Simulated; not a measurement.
# CaSnB2O6Li, a composed functional: a self-consistent calculation at fixed positions

Program: an electronic-structure code (development build), plane waves with its own PAW datasets. The cell is a crystal's, with a point defect. It was generated, and needn't be a real material.

## Input

Lengths are in Å, energies in eV and positions fractional. Keys for the starting density, mixing and convergence are left out.

```yaml
crystal:
  lattice:
    - [2.407321, 4.176257, -0.171964]
    - [-2.694809, 4.342239, 0.049107]
    - [-2.842895, 1.424475, 5.766918]
  atoms:
    - { symbol: Ca, position: [0.003494, 0.991999, 0.032785] }
    - { symbol: Sn, position: [0.500535, 0.999428, 0.49705] }
    - { symbol: B, position: [0.208322, 0.557985, 0.696453] }
    - { symbol: B, position: [0.792427, 0.437509, 0.306155] }
    - { symbol: O, position: [0.491457, 0.233515, 0.7224] }
    - { symbol: O, position: [0.248123, 0.812344, 0.712736] }
    - { symbol: O, position: [0.95956, 0.547154, 0.735423] }
    - { symbol: O, position: [0.47759, 0.804267, 0.275645] }
    - { symbol: O, position: [0.745976, 0.210453, 0.288268] }
    - { symbol: O, position: [0.061168, 0.448779, 0.261758] }
    - { symbol: Li, position: [0.421801, 0.380322, 0.106567] }
kpoints:
  mp_grid: { grid: [5, 5, 3], shift: [0.0, 0.5, 0.5] }
magnetization:
  spin_polarized: false
scf:
  occupations: { method: fermi_dirac }
  lower_state_search: "off"
hamiltonian:
  pseudopotentials: { kind: paw }
  xc:
    exchange: { pbe: { weight: 1.0, kappa: 0.572, mu: 0.2763 } }
    correlation: lda
basis:
  ecutwfc: 420
```

## Result

- Free energy: -11967.9129 eV per cell, -1087.9921 eV per atom (its zero depends on the PAW datasets)
- Energy extrapolated to zero smearing: -11967.8798 eV per cell
- Valence electrons: 69
- k-points at the start of the run: 38
- Spin: not polarised

Electrons near each atom are the smooth valence density's integral over a sphere (radii in Å: Ca 1.40, Sn 1.40, B 1.15, O 0.95, Li 1.40). The spheres may overlap, only waves up to 11 Å⁻¹ are summed, and the values aren't ionic charges.

| Atom | Electrons |
|---|---|
| Ca 1 | 8.50 |
| Sn 2 | 12.60 |
| B 3 | 5.22 |
| B 4 | 4.72 |
| O 5 | 5.77 |
| O 6 | 5.83 |
| O 7 | 6.02 |
| O 8 | 5.74 |
| O 9 | 6.06 |
| O 10 | 5.97 |
| Li 11 | 4.89 |

Long-wave Fourier components of the smooth valence density, as its integral over the cell times exp(-iG·r), in electrons:

| h k l | d, Å | Re | Im |
|---|---|---|---|
| 0 0 1 | 5.659 | -8.66 | -3.19 |
| 0 1 1 | 4.414 | -8.67 | -1.91 |
| 1 1 0 | 4.155 | -4.44 | 2.35 |
| 1 0 0 | 4.026 | -4.71 | -2.80 |
| 1 0 -1 | 3.932 | 6.91 | -1.12 |
| 0 1 0 | 3.878 | 7.58 | -1.74 |
| 1 1 1 | 3.752 | 6.89 | 0.11 |
| 0 1 2 | 3.184 | 20.7 | 0.12 |
| 1 1 -1 | 3.053 | 20.2 | 2.88 |
| 1 0 1 | 2.872 | 19.4 | -0.26 |
| 0 0 2 | 2.829 | -13.6 | -3.82 |
| 1 0 -2 | 2.773 | 1.93 | 2.15 |
| 0 1 -1 | 2.634 | 0.62 | 0.33 |
| 1 1 2 | 2.612 | 4.01 | -2.22 |

This state isn't known to be the ground state.
